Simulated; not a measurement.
# NiO2H2, HSE06: a self-consistent calculation at fixed positions

Program: an electronic-structure code (development build), plane waves with its own PAW datasets. The cell is strained, with displaced atoms. It was generated, and needn't be a real material.

## Input

Lengths are in Å, energies in eV and positions fractional. Keys for the starting density, mixing and convergence are left out.

```yaml
crystal:
  lattice:
    - [3.131927, -0.014125, 0.002355]
    - [-1.578196, 2.749304, 0.014565]
    - [0.003468, 0.026776, 4.596946]
  atoms:
    - { symbol: Ni, position: [0.004284, 0.020304, 0.003575], spin: 2.0 }
    - { symbol: O, position: [0.352891, 0.687877, 0.209755] }
    - { symbol: O, position: [0.664978, 0.337896, 0.790873] }
    - { symbol: H, position: [0.302297, 0.636712, 0.463591] }
    - { symbol: H, position: [0.656705, 0.324899, 0.543103] }
kpoints:
  mp_grid: { grid: [4, 4, 2], shift: [0, 0, 0] }
magnetization:
  spin_polarized: true
scf:
  occupations: { method: cold, width: 0.0205 }
hamiltonian:
  pseudopotentials: { kind: paw }
  xc: hse06
basis:
  ecutwfc: 420
```

## Result

The hybrid ran on the mesh above. Its free energy and density were then corrected to a 7×7×4 mesh, by adding the change that a PBE run showed between the two meshes.

- Free energy: -7003.6483 eV per cell, -1400.7297 eV per atom (its zero depends on the PAW datasets)
- Valence electrons: 32
- k-points at the start of the run: 20
- Spin: collinear
- Total spin moment of the cell: about 2.0 μB

Electrons near each atom are the smooth valence density's integral over a sphere (radii in Å: Ni 1.38, O 0.95, H 0.66). The spheres may overlap, only waves up to 11 Å⁻¹ are summed, and the values aren't ionic charges. The spin moments are the program's own, from other spheres that don't overlap.

| Atom | Electrons | Spin moment, μB |
|---|---|---|
| Ni 1 | 17.71 | 1.71 |
| O 2 | 5.75 | 0.08 |
| O 3 | 5.77 | 0.07 |
| H 4 | 0.67 | 0.00 |
| H 5 | 0.71 | 0.00 |

Long-wave Fourier components of the smooth valence density, as its integral over the cell times exp(-iG·r), in electrons:

| h k l | d, Å | Re | Im |
|---|---|---|---|
| 0 0 1 | 4.597 | 16.9 | -0.32 |
| 0 1 0 | 2.742 | 8.48 | -1.39 |
| 1 -1 0 | 2.730 | 8.27 | 1.18 |
| 1 0 0 | 2.709 | 7.79 | -0.13 |
| 0 1 1 | 2.367 | 17.8 | -2.18 |
| 1 -1 -1 | 2.352 | 4.80 | 1.28 |
| 0 1 -1 | 2.343 | 4.82 | -0.65 |
| 1 -1 1 | 2.343 | 17.6 | 1.03 |
| 1 0 1 | 2.341 | 5.02 | -0.18 |
| 1 0 -1 | 2.327 | 17.1 | -0.25 |
| 0 0 2 | 2.298 | 5.84 | -0.52 |
| 0 1 2 | 1.772 | 12.9 | -2.00 |
| 1 -1 -2 | 1.762 | 9.35 | 1.37 |
| 1 0 2 | 1.759 | 9.85 | -0.70 |

This state isn't known to be the ground state.
